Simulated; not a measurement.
# Mn2Br6Rb2, a composed functional: a self-consistent calculation at fixed positions

Program: an electronic-structure code (development build), plane waves with its own PAW datasets. The cell is strained, with displaced atoms. It was generated, and needn't be a real material.

## Input

Lengths are in Å, energies in eV and positions fractional. Keys for the starting density, mixing and convergence are left out.

```yaml
crystal:
  lattice:
    - [3.751908, 6.529021, 0.014568]
    - [-3.797544, 6.555369, 0.01302]
    - [0.0013, 0.013378, 6.357296]
  atoms:
    - { symbol: Mn, position: [0.99777, 0.997853, 0.002903] }
    - { symbol: Mn, position: [0.000749, 0.99802, 0.497342] }
    - { symbol: Br, position: [0.162312, 0.17098, 0.252331] }
    - { symbol: Br, position: [0.832772, 0.327667, 0.748277] }
    - { symbol: Br, position: [0.66997, 0.166852, 0.248467] }
    - { symbol: Br, position: [0.838745, 0.837972, 0.752013] }
    - { symbol: Br, position: [0.166881, 0.674765, 0.254253] }
    - { symbol: Br, position: [0.327747, 0.833473, 0.747575] }
    - { symbol: Rb, position: [0.344414, 0.329171, 0.746295] }
    - { symbol: Rb, position: [0.667712, 0.670314, 0.250762] }
kpoints:
  mp_grid: { grid: [2, 2, 2], shift: [0, 0, 0] }
magnetization:
  spin_polarized: false
scf:
  occupations: { method: fermi_dirac }
hamiltonian:
  pseudopotentials: { kind: paw }
  xc: { exchange: pbesol, correlation: pbesol, exx: { coeff: 0.137 } }
total_charge: -1
basis:
  ecutwfc: 420
```

## Result

The hybrid ran on the mesh above. Its free energy and density were then corrected to a 3×3×3 mesh, by adding the change that a PBEsol run showed between the two meshes.

- Free energy: -30668.0423 eV per cell, -3066.8042 eV per atom (its zero depends on the PAW datasets)
- Valence electrons: 91
- k-points at the start of the run: 8
- Spin: not polarised

Electrons near each atom are the smooth valence density's integral over a sphere (radii in Å: Mn 1.40, Br 1.40, Rb 1.40). The spheres may overlap, only waves up to 11 Å⁻¹ are summed, and the values aren't ionic charges.

| Atom | Electrons |
|---|---|
| Mn 1 | 14.15 |
| Mn 2 | 14.16 |
| Br 3 | 6.11 |
| Br 4 | 6.11 |
| Br 5 | 6.12 |
| Br 6 | 6.12 |
| Br 7 | 6.12 |
| Br 8 | 6.11 |
| Rb 9 | 7.44 |
| Rb 10 | 7.43 |

Long-wave Fourier components of the smooth valence density, as its integral over the cell times exp(-iG·r), in electrons:

| h k l | d, Å | Re | Im |
|---|---|---|---|
| 0 1 0 | 6.559 | 26.8 | 0.20 |
| 1 1 0 | 6.542 | 27.2 | 0.91 |
| 1 0 0 | 6.519 | 26.2 | 0.36 |
| 0 0 1 | 6.357 | -0.47 | -0.47 |
| 1 1 1 | 4.569 | -2.70 | 0.53 |
| 0 1 1 | 4.569 | 2.64 | -0.20 |
| 0 1 -1 | 4.561 | -2.33 | 0.31 |
| 1 0 1 | 4.557 | 2.20 | -0.15 |
| 1 1 -1 | 4.550 | 2.64 | 0.08 |
| 1 0 -1 | 4.546 | -2.18 | 1.38 |
| 1 2 0 | 3.788 | 25.8 | 1.01 |
| 1 -1 0 | 3.775 | 25.7 | -0.56 |
| 2 1 0 | 3.765 | 25.6 | -0.12 |
| 0 2 0 | 3.279 | 6.37 | 0.81 |

This state isn't known to be the ground state.
